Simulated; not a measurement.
# Hf2Zn4, a composed functional: a self-consistent calculation at fixed positions

Program: an electronic-structure code (development build), plane waves with its own PAW datasets. The cell is disordered. It was generated, and needn't be a real material.

## Input

Lengths are in Å, energies in eV and positions fractional. Keys for the starting density, mixing and convergence are left out.

```yaml
crystal:
  lattice:
    - [4.462828, -0.547691, -0.073668]
    - [0.971219, 4.511724, -0.770864]
    - [0.713492, -0.792097, 4.959178]
  atoms:
    - { symbol: Hf, position: [0.316536, 0.601631, 0.626714] }
    - { symbol: Hf, position: [0.887412, 0.149101, 0.574542] }
    - { symbol: Zn, position: [0.757262, 0.818583, 0.91471] }
    - { symbol: Zn, position: [0.34865, 0.179426, 0.885497] }
    - { symbol: Zn, position: [0.29912, 0.76572, 0.171491] }
    - { symbol: Zn, position: [0.717708, 0.335728, 0.160814] }
kpoints:
  mp_grid: { grid: [4, 4, 4], shift: [0.5, 0.0, 0.0] }
magnetization:
  spin_polarized: false
scf:
  occupations: { method: fermi_dirac, width: 0.132 }
  lower_state_search: "off"
hamiltonian:
  pseudopotentials: { kind: paw }
  xc: { exchange: { rpw86: 0.12, b88: 0.88 }, correlation: pbe }
basis:
  ecutwfc: 420
```

## Result

- Free energy: -44842.7202 eV per cell, -7473.7867 eV per atom (its zero depends on the PAW datasets)
- Energy extrapolated to zero smearing: -44842.6117 eV per cell
- Valence electrons: 100
- k-points at the start of the run: 32
- Spin: not polarised

Electrons near each atom are the smooth valence density's integral over a sphere (radii in Å: Hf 1.40, Zn 1.40). The spheres may overlap, only waves up to 11 Å⁻¹ are summed, and the values aren't ionic charges.

| Atom | Electrons |
|---|---|
| Hf 1 | 24.23 |
| Hf 2 | 24.11 |
| Zn 3 | 11.72 |
| Zn 4 | 11.74 |
| Zn 5 | 11.63 |
| Zn 6 | 11.59 |

Long-wave Fourier components of the smooth valence density, as its integral over the cell times exp(-iG·r), in electrons:

| h k l | d, Å | Re | Im |
|---|---|---|---|
| 0 0 1 | 4.790 | -7.89 | 19.7 |
| 0 1 0 | 4.445 | -0.17 | -3.00 |
| 1 0 0 | 4.408 | -2.91 | -3.51 |
| 0 1 -1 | 3.891 | 3.60 | 5.25 |
| 1 0 1 | 3.572 | -6.46 | 5.85 |
| 1 1 0 | 3.372 | 34.4 | 4.10 |
| 1 0 -1 | 2.991 | -18.7 | 2.09 |
| 1 -1 1 | 2.950 | -13.5 | -16.0 |
| 1 -1 0 | 2.933 | -7.61 | 25.6 |
| 1 1 -1 | 2.886 | -17.4 | 3.44 |
| 0 1 1 | 2.859 | 5.59 | 7.82 |
| 1 1 1 | 2.645 | -39.5 | -5.31 |
| 0 1 -2 | 2.435 | 8.29 | -19.6 |
| 0 0 2 | 2.395 | 5.50 | -25.2 |

This state isn't known to be the ground state.
